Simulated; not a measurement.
# Al4O8H4, PBE: a self-consistent calculation at fixed positions

Program: an electronic-structure code (development build), plane waves with its own PAW datasets. The cell matches entry 9005758 of the Crystallography Open Database, at 1.042 times its volume per atom.

## Input

Lengths are in Å, energies in eV and positions fractional. Keys for the starting density, mixing and convergence are left out.

```yaml
crystal:
  lattice:
    - [4.46188828, 0.0, 0.0]
    - [0.0, 9.5563514, 0.0]
    - [0.0, 0.0, 2.88476027]
  atoms:
    - { symbol: Al, position: [0.04476, 0.85544, 0.75] }
    - { symbol: Al, position: [0.95524, 0.14456, 0.25] }
    - { symbol: Al, position: [0.54476, 0.64456, 0.25] }
    - { symbol: Al, position: [0.45524, 0.35544, 0.75] }
    - { symbol: O, position: [0.71228, 0.19882, 0.75] }
    - { symbol: O, position: [0.28772, 0.80118, 0.25] }
    - { symbol: O, position: [0.21228, 0.30118, 0.25] }
    - { symbol: O, position: [0.78772, 0.69882, 0.75] }
    - { symbol: O, position: [0.19698, 0.0535, 0.75] }
    - { symbol: O, position: [0.80302, 0.9465, 0.25] }
    - { symbol: O, position: [0.69698, 0.4465, 0.25] }
    - { symbol: O, position: [0.30302, 0.5535, 0.75] }
    - { symbol: H, position: [0.4095, 0.0876, 0.75] }
    - { symbol: H, position: [0.5905, 0.9124, 0.25] }
    - { symbol: H, position: [0.9095, 0.4124, 0.25] }
    - { symbol: H, position: [0.0905, 0.5876, 0.75] }
kpoints:
  mp_grid: { grid: [4, 2, 6], shift: [0.5, 0.5, 0.0] }
magnetization:
  spin_polarized: false
scf:
  occupations: { method: fermi_dirac }
hamiltonian:
  pseudopotentials: { kind: paw }
  xc: pbe
basis:
  ecutwfc: 420
```

## Result

- Free energy: -6769.5768 eV per cell, -423.0986 eV per atom (its zero depends on the PAW datasets)
- Energy extrapolated to zero smearing: -6769.5768 eV per cell
- Valence electrons: 64
- k-points at the start of the run: 8
- Spin: not polarised

Electrons near each atom are the smooth valence density's integral over a sphere (radii in Å: Al 1.40, O 0.95, H 0.66). The spheres may overlap, only waves up to 11 Å⁻¹ are summed, and the values aren't ionic charges.

| Atom | Electrons |
|---|---|
| Al 1 | 3.55 |
| Al 2 | 3.55 |
| Al 3 | 3.55 |
| Al 4 | 3.55 |
| O 5 | 5.86 |
| O 6 | 5.86 |
| O 7 | 5.86 |
| O 8 | 5.86 |
| O 9 | 5.96 |
| O 10 | 5.96 |
| O 11 | 5.96 |
| O 12 | 5.96 |
| H 13 | 0.97 |
| H 14 | 0.97 |
| H 15 | 0.97 |
| H 16 | 0.97 |

Long-wave Fourier components of the smooth valence density, as its integral over the cell times exp(-iG·r), in electrons:

| h k l | d, Å | Re | Im |
|---|---|---|---|
| 0 2 0 | 4.778 | -0.71 | 0.00 |
| 1 1 0 | 4.043 | 5.49 | 0.00 |
| 1 -1 0 | 4.043 | 5.49 | 0.00 |
| 1 2 0 | 3.261 | -0.39 | 0.00 |
| 1 -2 0 | 3.261 | 0.39 | 0.00 |
| 1 3 0 | 2.593 | 5.38 | 0.00 |
| 1 -3 0 | 2.593 | 5.38 | 0.00 |
| 0 2 1 | 2.470 | 20.1 | 0.00 |
| 0 2 -1 | 2.470 | -20.1 | 0.00 |
| 1 0 1 | 2.422 | 0.46 | 0.00 |
| 1 0 -1 | 2.422 | -0.46 | 0.00 |
| 0 4 0 | 2.389 | 6.36 | 0.00 |
| 1 1 1 | 2.348 | -2.57 | 0.00 |
| 1 1 -1 | 2.348 | 2.57 | 0.00 |

This state isn't known to be the ground state.
